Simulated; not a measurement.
# LuNaS2, r2SCAN: a self-consistent calculation at fixed positions

Program: an electronic-structure code (development build), plane waves with its own PAW datasets. The cell matches entry 2019541 of the Crystallography Open Database, at 1.047 times its volume per atom.

## Input

Lengths are in Å, energies in eV and positions fractional. Keys for the starting density, mixing and convergence are left out.

```yaml
crystal:
  lattice:
    - [3.950555, 0.0, 0.0]
    - [-1.975278, 3.421283, 0.0]
    - [0.0, -2.280852, 6.718117]
  atoms:
    - { symbol: Lu, position: [0.5, 0.0, 0.5] }
    - { symbol: Na, position: [0.0, 0.0, 0.0] }
    - { symbol: S, position: [0.24146, 0.48292, 0.72438] }
    - { symbol: S, position: [0.75854, 0.51708, 0.27562] }
kpoints:
  mp_grid: { grid: [5, 6, 3], shift: [0.0, 0.0, 0.0] }
magnetization:
  spin_polarized: false
scf:
  occupations: { method: fermi_dirac }
  lower_state_search: "off"
hamiltonian:
  pseudopotentials: { kind: paw }
  xc: r2scan
basis:
  ecutwfc: 500
```

## Result

- Free energy: -18052.3446 eV per cell, -4513.0862 eV per atom (its zero depends on the PAW datasets)
- Energy extrapolated to zero smearing: -18052.3446 eV per cell
- Valence electrons: 46
- k-points at the start of the run: 46
- Spin: not polarised

Electrons near each atom are the smooth valence density's integral over a sphere (radii in Å: Lu 1.40, Na 1.40, S 1.32). The spheres may overlap, only waves up to 11 Å⁻¹ are summed, and the values aren't ionic charges.

| Atom | Electrons |
|---|---|
| Lu 1 | 22.76 |
| Na 2 | 8.22 |
| S 3 | 5.42 |
| S 4 | 5.42 |

Long-wave Fourier components of the smooth valence density, as its integral over the cell times exp(-iG·r), in electrons:

| h k l | d, Å | Re | Im |
|---|---|---|---|
| 0 0 1 | 6.718 | -16.1 | 0.00 |
| 1 -1 0 | 3.373 | -10.9 | 0.00 |
| 0 1 -1 | 3.373 | -10.9 | 0.00 |
| 1 0 0 | 3.373 | -10.9 | 0.00 |
| 0 0 2 | 3.359 | 19.1 | 0.00 |
| 0 1 0 | 3.240 | 18.6 | 0.00 |
| 1 0 -1 | 3.240 | 18.6 | 0.00 |
| 1 -1 1 | 3.240 | 18.6 | 0.00 |
| 1 -1 -1 | 2.830 | 27.8 | 0.00 |
| 0 1 -2 | 2.830 | 27.8 | 0.00 |
| 1 0 1 | 2.830 | 27.8 | 0.00 |
| 0 1 1 | 2.608 | -8.35 | 0.00 |
| 1 -1 2 | 2.608 | -8.35 | 0.00 |
| 1 0 -2 | 2.608 | -8.35 | 0.00 |

This state isn't known to be the ground state.
